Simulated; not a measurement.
# Mn6Ge6Mg, r2SCAN: a self-consistent calculation at fixed positions

Program: an electronic-structure code (development build), plane waves with its own PAW datasets. The cell is a known structure type with other elements put in, at an estimated volume. It was generated, and needn't be a real material.

## Input

Lengths are in Å, energies in eV and positions fractional. Keys for the starting density, mixing and convergence are left out.

```yaml
crystal:
  lattice:
    - [2.595062, 4.494778, 0.0]
    - [-2.595062, 4.494778, 0.0]
    - [0.0, 0.0, 8.240487]
  atoms:
    - { symbol: Mn, position: [0.5, 0.5, 0.2496] }
    - { symbol: Mn, position: [0.5, 0.0, 0.2496] }
    - { symbol: Mn, position: [0.0, 0.5, 0.2496] }
    - { symbol: Mn, position: [0.0, 0.5, 0.7504] }
    - { symbol: Mn, position: [0.5, 0.0, 0.7504] }
    - { symbol: Mn, position: [0.5, 0.5, 0.7504] }
    - { symbol: Ge, position: [0.3333, 0.3334, 0.0] }
    - { symbol: Ge, position: [0.6666, 0.6667, 0.0] }
    - { symbol: Mg, position: [0.0, 0.0, 0.0] }
    - { symbol: Ge, position: [0.0, 0.0, 0.3408] }
    - { symbol: Ge, position: [0.0, 0.0, 0.6592] }
    - { symbol: Ge, position: [0.3333, 0.3334, 0.5] }
    - { symbol: Ge, position: [0.6666, 0.6667, 0.5] }
kpoints:
  mp_grid: { grid: [4, 4, 3], shift: [0.0, 0.0, 0.0] }
magnetization:
  spin_polarized: false
scf:
  occupations: { method: fermi_dirac, width: 0.0662 }
  lower_state_search: "off"
hamiltonian:
  pseudopotentials: { kind: paw }
  xc: r2scan
basis:
  ecutwfc: 500
```

## Result

- Free energy: -51164.2690 eV per cell, -3935.7130 eV per atom (its zero depends on the PAW datasets)
- Energy extrapolated to zero smearing: -51164.1310 eV per cell
- Valence electrons: 184
- k-points at the start of the run: 14
- Spin: not polarised

Electrons near each atom are the smooth valence density's integral over a sphere (radii in Å: Mn 1.40, Ge 1.40, Mg 1.40). The spheres may overlap, only waves up to 11 Å⁻¹ are summed, and the values aren't ionic charges.

| Atom | Electrons |
|---|---|
| Mn 1 | 14.77 |
| Mn 2 | 14.77 |
| Mn 3 | 14.77 |
| Mn 4 | 14.77 |
| Mn 5 | 14.77 |
| Mn 6 | 14.77 |
| Ge 7 | 13.17 |
| Ge 8 | 13.17 |
| Mg 9 | 8.83 |
| Ge 10 | 12.97 |
| Ge 11 | 12.97 |
| Ge 12 | 13.08 |
| Ge 13 | 13.08 |

Long-wave Fourier components of the smooth valence density, as its integral over the cell times exp(-iG·r), in electrons:

| h k l | d, Å | Re | Im |
|---|---|---|---|
| 0 0 1 | 8.241 | -4.67 | 0.00 |
| 0 1 0 | 4.495 | -16.9 | 0.01 |
| 1 0 0 | 4.495 | -16.9 | -0.01 |
| 1 1 0 | 4.495 | -16.9 | 0.00 |
| 0 0 2 | 4.120 | -29.7 | 0.00 |
| 0 1 1 | 3.946 | -4.18 | 0.00 |
| 0 1 -1 | 3.946 | -4.18 | 0.00 |
| 1 0 1 | 3.946 | -4.18 | 0.00 |
| 1 0 -1 | 3.946 | -4.18 | 0.00 |
| 1 1 1 | 3.946 | -4.18 | 0.00 |
| 1 1 -1 | 3.946 | -4.18 | 0.00 |
| 0 1 2 | 3.037 | 0.51 | 0.01 |
| 0 1 -2 | 3.037 | 0.51 | 0.01 |
| 1 0 2 | 3.037 | 0.51 | -0.01 |

This state isn't known to be the ground state.
